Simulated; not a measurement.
# SnZr2Cl6, a composed functional: a self-consistent calculation at fixed positions

Program: an electronic-structure code (development build), plane waves with its own PAW datasets. The cell is a known structure type with other elements put in, at an estimated volume. It was generated, and needn't be a real material.

## Input

Lengths are in Å, energies in eV and positions fractional. Keys for the starting density, mixing and convergence are left out.

```yaml
crystal:
  lattice:
    - [0.0, 4.743525, 4.743525]
    - [4.743525, 0.0, 4.743525]
    - [4.743525, 4.743525, 0.0]
  atoms:
    - { symbol: Sn, position: [0.0, 0.0, 0.0] }
    - { symbol: Zr, position: [0.25, 0.25, 0.25] }
    - { symbol: Zr, position: [0.75, 0.75, 0.75] }
    - { symbol: Cl, position: [0.755, 0.245, 0.245] }
    - { symbol: Cl, position: [0.245, 0.755, 0.245] }
    - { symbol: Cl, position: [0.245, 0.755, 0.755] }
    - { symbol: Cl, position: [0.755, 0.245, 0.755] }
    - { symbol: Cl, position: [0.245, 0.245, 0.755] }
    - { symbol: Cl, position: [0.755, 0.755, 0.245] }
kpoints:
  mp_grid: { grid: [2, 2, 2], shift: [0, 0, 0] }
magnetization:
  spin_polarized: false
scf:
  occupations: { method: gaussian, width: 0.02 }
hamiltonian:
  pseudopotentials: { kind: paw }
  xc: { exchange: pbe, correlation: pbe, exx: { coeff: 0.067 } }
basis:
  ecutwfc: 420
```

## Result

The hybrid ran on the mesh above. Its free energy and density were then corrected to a 4×4×4 mesh, by adding the change that a PBE run showed between the two meshes.

- Free energy: -20870.8949 eV per cell, -2318.9883 eV per atom (its zero depends on the PAW datasets)
- Valence electrons: 80
- k-points at the start of the run: 3
- Spin: not polarised

Electrons near each atom are the smooth valence density's integral over a sphere (radii in Å: Sn 1.40, Zr 1.40, Cl 1.28). The spheres may overlap, only waves up to 11 Å⁻¹ are summed, and the values aren't ionic charges.

| Atom | Electrons |
|---|---|
| Sn 1 | 12.83 |
| Zr 2 | 9.73 |
| Zr 3 | 9.73 |
| Cl 4 | 6.28 |
| Cl 5 | 6.28 |
| Cl 6 | 6.28 |
| Cl 7 | 6.28 |
| Cl 8 | 6.28 |
| Cl 9 | 6.28 |

Long-wave Fourier components of the smooth valence density, as its integral over the cell times exp(-iG·r), in electrons:

| h k l | d, Å | Re | Im |
|---|---|---|---|
| 0 0 1 | 5.477 | 12.5 | 0.00 |
| 0 1 0 | 5.477 | 12.5 | 0.00 |
| 1 0 0 | 5.477 | 12.5 | 0.00 |
| 1 1 1 | 5.477 | 12.5 | 0.00 |
| 0 1 1 | 4.744 | 4.28 | 0.00 |
| 1 0 1 | 4.744 | 4.28 | 0.00 |
| 1 1 0 | 4.744 | 4.28 | 0.00 |
| 1 2 1 | 3.354 | 14.0 | 0.00 |
| 2 1 1 | 3.354 | 14.0 | 0.00 |
| 0 1 -1 | 3.354 | 14.0 | 0.00 |
| 1 0 -1 | 3.354 | 14.0 | 0.00 |
| 1 1 2 | 3.354 | 14.0 | 0.00 |
| 1 -1 0 | 3.354 | 14.0 | 0.00 |
| 0 1 2 | 2.861 | 7.51 | 0.00 |

This state isn't known to be the ground state.
